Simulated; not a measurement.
# O3PbTi, a composed functional: a self-consistent calculation at fixed positions

Program: an electronic-structure code (development build), plane waves with its own PAW datasets. The cell matches entry 1521255 of the Crystallography Open Database, at 1.039 times its volume per atom.

## Input

Lengths are in Å, energies in eV and positions fractional. Keys for the starting density, mixing and convergence are left out.

```yaml
crystal:
  lattice:
    - [3.9540852, 0.0, 0.0]
    - [0.0, 3.9540852, 0.0]
    - [0.0, 0.0, 4.18795346]
  atoms:
    - { symbol: O, position: [0.5, 0.0, 0.613] }
    - { symbol: O, position: [0.0, 0.5, 0.613] }
    - { symbol: O, position: [0.5, 0.5, 0.1339] }
    - { symbol: Pb, position: [0.0, 0.0, 0.0] }
    - { symbol: Ti, position: [0.5, 0.5, 0.5281], spin: 1.0 }
kpoints:
  mp_grid: { grid: [3, 3, 3], shift: [0, 0, 0] }
magnetization:
  spin_polarized: true
scf:
  occupations: { method: fermi_dirac }
hamiltonian:
  pseudopotentials: { kind: paw }
  xc: { preset: r2scan0, exx: 0.121 }
basis:
  ecutwfc: 500
```

## Result

The hybrid ran on the mesh above. Its free energy and density were then corrected to a 5×5×4 mesh, by adding the change that an r2SCAN run showed between the two meshes.

- Free energy: -16133.0814 eV per cell, -3226.6163 eV per atom (its zero depends on the PAW datasets)
- Valence electrons: 44
- k-points at the start of the run: 6
- Spin: collinear, with every site's spin moment under 0.01 μB

Electrons near each atom are the smooth valence density's integral over a sphere (radii in Å: O 0.95, Pb 1.40, Ti 1.40). The spheres may overlap, only waves up to 11 Å⁻¹ are summed, and the values aren't ionic charges.

| Atom | Electrons |
|---|---|
| O 1 | 5.73 |
| O 2 | 5.73 |
| O 3 | 5.82 |
| Pb 4 | 11.77 |
| Ti 5 | 12.23 |

Long-wave Fourier components of the smooth valence density, as its integral over the cell times exp(-iG·r), in electrons:

| h k l | d, Å | Re | Im |
|---|---|---|---|
| 0 0 1 | 4.188 | -3.50 | 4.44 |
| 0 1 0 | 3.954 | -4.32 | 0.00 |
| 1 0 0 | 3.954 | -4.32 | 0.00 |
| 0 1 1 | 2.875 | 11.0 | 2.06 |
| 0 1 -1 | 2.875 | 11.0 | -2.06 |
| 1 0 1 | 2.875 | 11.0 | 2.06 |
| 1 0 -1 | 2.875 | 11.0 | -2.06 |
| 1 1 0 | 2.796 | 9.30 | 0.00 |
| 1 -1 0 | 2.796 | 9.30 | 0.00 |
| 1 1 1 | 2.325 | 7.91 | -6.61 |
| 1 1 -1 | 2.325 | 7.91 | 6.61 |
| 1 -1 1 | 2.325 | 7.91 | -6.61 |
| 1 -1 -1 | 2.325 | 7.91 | 6.61 |
| 0 0 2 | 2.094 | 9.93 | -11.4 |

This state isn't known to be the ground state. A hybrid can settle in a wrong state on a partly filled d or f shell, so these values are doubtful.
